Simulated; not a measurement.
# Te4Au2Cl2, a composed functional: a self-consistent calculation at fixed positions

Program: an electronic-structure code (development build), plane waves with its own PAW datasets. The cell is strained, with displaced atoms. It was generated, and needn't be a real material.

## Input

Lengths are in Å, energies in eV and positions fractional. Keys for the starting density, mixing and convergence are left out.

```yaml
crystal:
  lattice:
    - [4.119473, 9.1e-05, -0.032788]
    - [2.059602, -6.141495, -0.07455]
    - [0.071555, -0.085987, -9.028284]
  atoms:
    - { symbol: Te, position: [0.5758, 0.779612, 0.954821] }
    - { symbol: Te, position: [0.35397, 0.192069, 0.45028] }
    - { symbol: Te, position: [0.33189, 0.235953, 0.043551] }
    - { symbol: Te, position: [0.605162, 0.749273, 0.554556] }
    - { symbol: Au, position: [0.145223, 0.80755, 0.750692] }
    - { symbol: Au, position: [0.852198, 0.175617, 0.24695] }
    - { symbol: Cl, position: [0.823155, 0.316805, 0.760078] }
    - { symbol: Cl, position: [0.131493, 0.644127, 0.240289] }
kpoints:
  mp_grid: { grid: [5, 3, 2], shift: [0.0, 0.5, 0.5] }
magnetization:
  spin_polarized: false
scf:
  occupations: { method: methfessel_paxton, width: 0.0904 }
  lower_state_search: "off"
hamiltonian:
  pseudopotentials: { kind: paw }
  xc: { exchange: slater, correlation: none }
basis:
  ecutwfc: 420
```

## Result

- Free energy: -54061.1794 eV per cell, -6757.6474 eV per atom (its zero depends on the PAW datasets)
- Energy extrapolated to zero smearing: -54061.1794 eV per cell
- Valence electrons: 116
- k-points at the start of the run: 15
- Spin: not polarised

Electrons near each atom are the smooth valence density's integral over a sphere (radii in Å: Te 1.40, Au 1.40, Cl 1.28). The spheres may overlap, only waves up to 11 Å⁻¹ are summed, and the values aren't ionic charges.

| Atom | Electrons |
|---|---|
| Te 1 | 13.96 |
| Te 2 | 13.94 |
| Te 3 | 13.89 |
| Te 4 | 13.98 |
| Au 5 | 17.86 |
| Au 6 | 17.76 |
| Cl 7 | 6.04 |
| Cl 8 | 6.03 |

Long-wave Fourier components of the smooth valence density, as its integral over the cell times exp(-iG·r), in electrons:

| h k l | d, Å | Re | Im |
|---|---|---|---|
| 0 0 1 | 9.026 | 1.66 | 0.57 |
| 0 1 0 | 6.141 | 15.8 | 0.67 |
| 0 1 1 | 5.123 | -35.6 | -2.56 |
| 0 1 -1 | 5.033 | 33.2 | 0.33 |
| 0 0 2 | 4.513 | -0.68 | -0.78 |
| 1 0 0 | 3.906 | -9.07 | -5.77 |
| 1 1 0 | 3.905 | -3.80 | -7.25 |
| 0 1 2 | 3.670 | 1.03 | 2.69 |
| 1 1 1 | 3.612 | 9.38 | 4.64 |
| 0 1 -2 | 3.604 | -2.54 | -2.81 |
| 1 0 1 | 3.596 | 6.08 | -5.04 |
| 1 0 -1 | 3.573 | -5.18 | 0.80 |
| 1 1 -1 | 3.557 | -7.75 | -2.10 |
| 0 2 0 | 3.070 | -54.0 | -7.14 |

This state isn't known to be the ground state.
